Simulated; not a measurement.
# In4Mn12C4, PBE: a self-consistent calculation at fixed positions

Program: an electronic-structure code (development build), plane waves with its own PAW datasets. The cell is disordered. It was generated, and needn't be a real material.

## Input

Lengths are in Å, energies in eV and positions fractional. Keys for the starting density, mixing and convergence are left out.

```yaml
crystal:
  lattice:
    - [7.412139, -0.239717, 1.067532]
    - [-0.45122, 5.995527, -0.719184]
    - [-0.515564, 0.850411, 6.622813]
  atoms:
    - { symbol: In, position: [0.247692, 0.500704, 0.999204] }
    - { symbol: In, position: [0.578501, 0.793552, 0.043127] }
    - { symbol: In, position: [0.87841, 0.62386, 0.964235] }
    - { symbol: In, position: [0.480783, 0.496851, 0.68403] }
    - { symbol: Mn, position: [0.511412, 0.077098, 0.766612] }
    - { symbol: Mn, position: [0.28468, 0.403509, 0.376166] }
    - { symbol: Mn, position: [0.186682, 0.173358, 0.723636] }
    - { symbol: Mn, position: [0.799022, 0.726896, 0.599671] }
    - { symbol: Mn, position: [0.037299, 0.658954, 0.299189] }
    - { symbol: Mn, position: [0.903288, 0.146012, 0.514508] }
    - { symbol: Mn, position: [0.103928, 0.575233, 0.663524] }
    - { symbol: Mn, position: [0.589853, 0.970744, 0.398969] }
    - { symbol: Mn, position: [0.370431, 0.093144, 0.138203] }
    - { symbol: Mn, position: [0.739673, 0.207906, 0.031957] }
    - { symbol: Mn, position: [0.028723, 0.018983, 0.083387] }
    - { symbol: Mn, position: [0.688954, 0.405243, 0.369824] }
    - { symbol: C, position: [0.258171, 0.845737, 0.82559] }
    - { symbol: C, position: [0.865787, 0.987955, 0.818514] }
    - { symbol: C, position: [0.503006, 0.438876, 0.132525] }
    - { symbol: C, position: [0.188279, 0.900356, 0.494575] }
kpoints:
  mp_grid: { grid: [3, 3, 3], shift: [0.5, 0.0, 0.5] }
magnetization:
  spin_polarized: false
scf:
  occupations: { method: fermi_dirac }
  lower_state_search: "off"
hamiltonian:
  pseudopotentials: { kind: paw }
  xc: pbe
basis:
  ecutwfc: 420
```

## Result

- Free energy: -70154.1329 eV per cell, -3507.7066 eV per atom (its zero depends on the PAW datasets)
- Energy extrapolated to zero smearing: -70153.4925 eV per cell
- Valence electrons: 248
- k-points at the start of the run: 14
- Spin: not polarised

Electrons near each atom are the smooth valence density's integral over a sphere (radii in Å: In 1.40, Mn 1.40, C 1.06). The spheres may overlap, only waves up to 11 Å⁻¹ are summed, and the values aren't ionic charges.

| Atom | Electrons |
|---|---|
| In 1 | 11.85 |
| In 2 | 11.83 |
| In 3 | 11.83 |
| In 4 | 11.72 |
| Mn 5 | 14.45 |
| Mn 6 | 14.43 |
| Mn 7 | 14.54 |
| Mn 8 | 14.53 |
| Mn 9 | 14.44 |
| Mn 10 | 14.22 |
| Mn 11 | 14.65 |
| Mn 12 | 14.27 |
| Mn 13 | 14.45 |
| Mn 14 | 14.47 |
| Mn 15 | 14.34 |
| Mn 16 | 14.41 |
| C 17 | 3.42 |
| C 18 | 3.51 |
| C 19 | 3.63 |
| C 20 | 3.25 |

Long-wave Fourier components of the smooth valence density, as its integral over the cell times exp(-iG·r), in electrons:

| h k l | d, Å | Re | Im |
|---|---|---|---|
| 1 0 0 | 7.421 | 1.82 | 2.08 |
| 0 0 1 | 6.683 | -2.25 | 0.87 |
| 0 1 0 | 6.008 | 2.31 | -11.0 |
| 1 0 1 | 5.129 | 0.28 | -2.44 |
| 1 -1 0 | 4.980 | 0.35 | -4.46 |
| 1 0 -1 | 4.818 | -12.8 | -9.64 |
| 0 1 1 | 4.517 | 10.9 | 1.05 |
| 0 1 -1 | 4.421 | 18.4 | -1.00 |
| 1 1 0 | 4.411 | -20.1 | 29.4 |
| 1 -1 1 | 4.040 | -10.4 | 3.72 |
| 1 -1 -1 | 3.948 | 3.08 | -15.9 |
| 1 1 1 | 3.775 | 6.62 | -18.8 |
| 2 0 0 | 3.711 | -1.22 | -12.2 |
| 1 1 -1 | 3.595 | 0.40 | 3.25 |

This state isn't known to be the ground state.
